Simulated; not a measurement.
# I2N2Ti2, a composed functional: a self-consistent calculation at fixed positions

Program: an electronic-structure code (development build), plane waves with its own PAW datasets. The cell is a known structure type with other elements put in, at an estimated volume. It was generated, and needn't be a real material.

## Input

Lengths are in Å, energies in eV and positions fractional. Keys for the starting density, mixing and convergence are left out.

```yaml
crystal:
  lattice:
    - [4.29155584, 0.0, 0.0]
    - [0.0, 3.55140747, 0.0]
    - [0.0, 0.0, 8.50571895]
  atoms:
    - { symbol: I, position: [0.0, 0.0, 0.33] }
    - { symbol: I, position: [0.5, 0.5, 0.67] }
    - { symbol: "N", position: [0.0, 0.0, 0.95] }
    - { symbol: "N", position: [0.5, 0.5, 0.05] }
    - { symbol: Ti, position: [0.0, 0.5, 0.1], spin: 1.0 }
    - { symbol: Ti, position: [0.5, 0.0, 0.9], spin: 1.0 }
kpoints:
  mp_grid: { grid: [3, 3, 1], shift: [0, 0, 0] }
magnetization:
  spin_polarized: true
scf:
  occupations: { method: fermi_dirac }
hamiltonian:
  pseudopotentials: { kind: paw }
  xc: { preset: r2scan0, exx: 0.362 }
basis:
  ecutwfc: 500
```

## Result

The hybrid ran on the mesh above. Its free energy and density were then corrected to a 4×5×2 mesh, by adding the change that an r2SCAN run showed between the two meshes.

- Free energy: -20836.2073 eV per cell, -3472.7012 eV per atom (its zero depends on the PAW datasets)
- Valence electrons: 68
- k-points at the start of the run: 4
- Spin: collinear, with every site's spin moment under 0.01 μB

Electrons near each atom are the smooth valence density's integral over a sphere (radii in Å: I 1.40, N 1.02, Ti 1.40). The spheres may overlap, only waves up to 11 Å⁻¹ are summed, and the values aren't ionic charges.

| Atom | Electrons |
|---|---|
| I 1 | 15.23 |
| I 2 | 15.23 |
| N 3 | 4.81 |
| N 4 | 4.81 |
| Ti 5 | 10.84 |
| Ti 6 | 10.84 |

Long-wave Fourier components of the smooth valence density, as its integral over the cell times exp(-iG·r), in electrons:

| h k l | d, Å | Re | Im |
|---|---|---|---|
| 0 0 1 | 8.506 | 11.8 | 0.00 |
| 0 0 2 | 4.253 | -1.48 | 0.00 |
| 1 0 1 | 3.832 | 0.00 | -28.4 |
| 1 0 -1 | 3.832 | 0.00 | 28.4 |
| 0 1 1 | 3.277 | 0.00 | -7.96 |
| 0 1 -1 | 3.277 | 0.00 | 7.96 |
| 1 0 2 | 3.021 | 0.00 | 7.69 |
| 1 0 -2 | 3.021 | 0.00 | -7.69 |
| 0 0 3 | 2.835 | 18.9 | 0.00 |
| 1 1 0 | 2.736 | 11.9 | 0.00 |
| 1 -1 0 | 2.736 | 11.9 | 0.00 |
| 0 1 2 | 2.726 | 0.00 | 31.8 |
| 0 1 -2 | 2.726 | 0.00 | -31.8 |
| 1 1 1 | 2.605 | -12.9 | 0.00 |

This state isn't known to be the ground state. A hybrid can settle in a wrong state on a partly filled d or f shell, so these values are doubtful.
